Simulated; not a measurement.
# FeAlF5, PBE +U: a self-consistent calculation at fixed positions

Program: an electronic-structure code (development build), plane waves with its own PAW datasets. The cell is strained, with displaced atoms. It was generated, and needn't be a real material.

## Input

Lengths are in Å, energies in eV and positions fractional. Keys for the starting density, mixing and convergence are left out.

```yaml
crystal:
  lattice:
    - [0.003486, 0.007643, 3.605535]
    - [3.775621, -3.117022, 1.799743]
    - [3.768985, 3.113249, -1.792464]
  atoms:
    - { symbol: Fe, position: [0.991872, 0.010191, 0.007938] }
    - { symbol: Al, position: [0.980679, 0.508449, 0.486084] }
    - { symbol: F, position: [0.991218, 0.732824, 0.745004] }
    - { symbol: F, position: [0.987694, 0.236991, 0.261954] }
    - { symbol: F, position: [0.488998, 0.509168, 0.480343] }
    - { symbol: F, position: [0.703301, 0.791176, 0.197444] }
    - { symbol: F, position: [0.304802, 0.210791, 0.793201] }
kpoints:
  mp_grid: { grid: [6, 4, 4], shift: [0.5, 0.0, 0.0] }
magnetization:
  spin_polarized: true
scf:
  occupations: { method: fermi_dirac }
hamiltonian:
  pseudopotentials: { kind: paw }
  xc: pbe
  hubbard: { projectors: atomic, sites: [{ species: Fe, l: d, u_eff: 5.18 }] }
basis:
  ecutwfc: 420
```

## Result

- Free energy: -9064.4454 eV per cell, -1294.9208 eV per atom (its zero depends on the PAW datasets)
- Energy extrapolated to zero smearing: -9064.4454 eV per cell
- Valence electrons: 54
- k-points at the start of the run: 48
- Spin: collinear
- Total spin moment of the cell: about 4.0 μB

Electrons near each atom are the smooth valence density's integral over a sphere (radii in Å: Fe 1.40, Al 1.40, F 0.96). The spheres may overlap, only waves up to 11 Å⁻¹ are summed, and the values aren't ionic charges. The spin moments are the program's own, from other spheres that don't overlap.

| Atom | Electrons | Spin moment, μB |
|---|---|---|
| Fe 1 | 15.36 | 3.27 |
| Al 2 | 4.33 | 0.00 |
| F 3 | 6.77 | 0.02 |
| F 4 | 6.81 | 0.04 |
| F 5 | 6.83 | 0.00 |
| F 6 | 6.79 | 0.03 |
| F 7 | 6.76 | 0.03 |

Eigenvalues of the Hubbard occupation matrices (spin up; spin down):

- Fe 1 3d: 0.99 1.00 1.00 1.00 1.00; 0.05 0.06 0.07 0.16 0.99

Long-wave Fourier components of the smooth valence density, as its integral over the cell times exp(-iG·r), in electrons:

| h k l | d, Å | Re | Im |
|---|---|---|---|
| 0 1 0 | 4.810 | 8.78 | -0.44 |
| 0 0 1 | 4.805 | 8.92 | -1.40 |
| 0 1 1 | 3.772 | 19.2 | -1.62 |
| 1 1 0 | 3.256 | 5.47 | 0.24 |
| 1 0 -1 | 3.251 | 4.68 | 1.40 |
| 1 0 0 | 3.127 | 14.0 | 1.09 |
| 0 1 -1 | 3.119 | 18.9 | 0.40 |
| 1 1 -1 | 3.116 | 14.7 | 3.26 |
| 1 1 1 | 2.409 | -7.62 | -2.57 |
| 1 -1 -1 | 2.406 | -6.97 | 1.85 |
| 0 2 0 | 2.405 | -3.13 | -3.54 |
| 1 2 0 | 2.405 | -5.80 | -2.91 |
| 0 0 2 | 2.402 | -2.83 | 0.14 |
| 1 0 -2 | 2.400 | -6.86 | 1.54 |

This state isn't known to be the ground state.
